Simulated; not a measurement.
# Ni4Mn4, a composed functional +U: a self-consistent calculation at fixed positions

Program: an electronic-structure code (development build), plane waves with its own PAW datasets. The cell is strained, with displaced atoms. It was generated, and needn't be a real material.

## Input

Lengths are in Å, energies in eV and positions fractional. Keys for the starting density, mixing and convergence are left out.

```yaml
crystal:
  lattice:
    - [2.592999, 2.589218, -3.551505]
    - [-2.655874, 2.508849, 3.44438]
    - [2.525393, -0.103059, 3.423873]
  atoms:
    - { symbol: Ni, position: [0.251238, 0.255644, 0.506215] }
    - { symbol: Ni, position: [0.754068, 0.769208, 0.502823] }
    - { symbol: Ni, position: [0.488171, 0.987801, 0.962161] }
    - { symbol: Ni, position: [0.982866, 0.490482, 0.00447] }
    - { symbol: Mn, position: [0.99053, 0.001028, 0.007789] }
    - { symbol: Mn, position: [0.50553, 0.526, 0.015751] }
    - { symbol: Mn, position: [0.732362, 0.288862, 0.434028] }
    - { symbol: Mn, position: [0.251922, 0.719466, 0.504347] }
kpoints:
  mp_grid: { grid: [4, 4, 5], shift: [0.5, 0.0, 0.0] }
magnetization:
  spin_polarized: false
scf:
  occupations: { method: fermi_dirac, width: 0.0142 }
  lower_state_search: "off"
hamiltonian:
  pseudopotentials: { kind: paw }
  xc: { exchange: r2scan, correlation: pbesol }
  hubbard:
    projectors: atomic
    sites:
      - { species: Mn, l: d, u_eff: 1.26 }
      - { species: Ni, l: d, u_eff: 2.88 }
basis:
  ecutwfc: 500
```

## Result

- Free energy: -39014.8274 eV per cell, -4876.8534 eV per atom (its zero depends on the PAW datasets)
- Energy extrapolated to zero smearing: -39014.8231 eV per cell
- Valence electrons: 132
- k-points at the start of the run: 40
- Spin: not polarised

Electrons near each atom are the smooth valence density's integral over a sphere (radii in Å: Ni 1.38, Mn 1.40). The spheres may overlap, only waves up to 11 Å⁻¹ are summed, and the values aren't ionic charges.

| Atom | Electrons |
|---|---|
| Ni 1 | 18.09 |
| Ni 2 | 18.10 |
| Ni 3 | 18.09 |
| Ni 4 | 18.13 |
| Mn 5 | 14.76 |
| Mn 6 | 15.04 |
| Mn 7 | 14.93 |
| Mn 8 | 14.88 |

Eigenvalues of the Hubbard occupation matrices (for one spin):

- Ni 1 3d: 0.87 0.89 0.91 0.93 0.94
- Ni 2 3d: 0.87 0.88 0.91 0.94 0.94
- Ni 3 3d: 0.87 0.89 0.91 0.93 0.94
- Ni 4 3d: 0.87 0.88 0.91 0.93 0.94
- Mn 5 3d: 0.38 0.41 0.73 0.79 0.83
- Mn 6 3d: 0.53 0.57 0.62 0.70 0.78
- Mn 7 3d: 0.51 0.56 0.65 0.70 0.77
- Mn 8 3d: 0.48 0.58 0.63 0.71 0.78

Long-wave Fourier components of the smooth valence density, as the integral over the cell of the density times exp(-iG·r), in electrons:

| h k l | d, Å | Re | Im |
|---|---|---|---|
| 1 0 0 | 4.362 | -1.34 | 1.62 |
| 0 1 0 | 4.343 | -3.94 | 2.25 |
| 1 -1 0 | 4.188 | 0.83 | 1.79 |
| 0 0 1 | 4.072 | 0.53 | -2.30 |
| 1 -1 -1 | 3.458 | -13.1 | 0.94 |
| 1 0 -1 | 3.302 | -4.05 | 5.27 |
| 0 1 1 | 3.149 | -1.29 | 6.19 |
| 0 1 -1 | 2.819 | 6.81 | -4.01 |
| 1 0 1 | 2.731 | 6.01 | -0.23 |
| 1 -1 1 | 2.574 | -15.5 | 0.78 |
| 1 1 0 | 2.547 | -13.0 | -2.52 |
| 2 -1 0 | 2.454 | 5.47 | 0.01 |
| 1 -2 0 | 2.443 | 10.8 | 0.02 |
| 2 -1 -1 | 2.414 | -1.72 | -4.21 |

This state isn't known to be the ground state. Spin polarisation was switched off, and a magnetic state may lie much lower.
